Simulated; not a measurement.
# WC3O3, PBE: a self-consistent calculation at fixed positions

Program: an electronic-structure code (development build), plane waves with its own PAW datasets. The system is an isolated atom, molecule or cluster in a periodic box.

## Input

Lengths are in Å, energies in eV and positions fractional. Keys for the starting density, mixing and convergence are left out.

```yaml
crystal:
  lattice:
    - [15.01273, 0.0, 0.0]
    - [0.0, 15.01273, 0.0]
    - [0.0, 0.0, 15.01273]
  atoms:
    - { symbol: W, position: [0.5, 0.5, 0.5], spin: 1 }
    - { symbol: C, position: [0.645812315, 0.5, 0.55990215] }
    - { symbol: O, position: [0.716667814, 0.5, 0.589010781] }
    - { symbol: C, position: [0.427093843, 0.626277169, 0.55990215] }
    - { symbol: O, position: [0.391666093, 0.687639831, 0.589010781] }
    - { symbol: C, position: [0.427093843, 0.373722831, 0.55990215] }
    - { symbol: O, position: [0.391666093, 0.312360169, 0.589010781] }
kpoints:
  mp_grid: { grid: [1, 1, 1], shift: [0.0, 0.0, 0.0] }
magnetization:
  spin_polarized: true
scf:
  occupations: { method: gaussian, width: 0.0363 }
hamiltonian:
  pseudopotentials: { kind: paw }
  xc: pbe
basis:
  ecutwfc: 420
```

## Result

- Free energy: -12829.1575 eV per cell, -1832.7368 eV per atom (its zero depends on the PAW datasets)
- Energy extrapolated to zero smearing: -12829.1575 eV per cell
- Valence electrons: 44
- k-points at the start of the run: 1
- Spin: collinear
- Total spin moment of the cell: about 0.0 μB

Electrons near each atom are the smooth valence density's integral over a sphere (radii in Å: W 1.40, C 1.06, O 0.95). The spheres may overlap, only waves up to 11 Å⁻¹ are summed, and the values aren't ionic charges. The spin moments are the program's own, from other spheres that don't overlap.

| Atom | Electrons | Spin moment, μB |
|---|---|---|
| W 1 | 12.02 | 0.03 |
| C 2 | 4.71 | -0.01 |
| O 3 | 5.97 | -0.02 |
| C 4 | 4.71 | 0.00 |
| O 5 | 5.97 | 0.00 |
| C 6 | 4.71 | 0.00 |
| O 7 | 5.97 | 0.00 |

Long-wave Fourier components of the smooth valence density, as its integral over the cell times exp(-iG·r), in electrons:

| h k l | d, Å | Re | Im |
|---|---|---|---|
| 0 0 1 | 15.013 | -39.5 | 13.9 |
| 0 1 0 | 15.013 | -33.3 | 0.00 |
| 1 0 0 | 15.013 | -33.3 | -2.04 |
| 0 1 1 | 10.616 | 30.3 | -8.97 |
| 0 1 -1 | 10.616 | 30.3 | 8.97 |
| 1 0 1 | 10.616 | 31.3 | -7.23 |
| 1 0 -1 | 10.616 | 29.3 | 10.7 |
| 1 1 0 | 10.616 | 24.8 | -3.60 |
| 1 -1 0 | 10.616 | 24.8 | -3.60 |
| 1 1 1 | 8.668 | -21.3 | 8.15 |
| 1 1 -1 | 8.668 | -24.8 | -2.05 |
| 1 -1 1 | 8.668 | -21.3 | 8.15 |
| 1 -1 -1 | 8.668 | -24.8 | -2.05 |
| 0 0 2 | 7.506 | 27.6 | -23.1 |

This state isn't known to be the ground state.
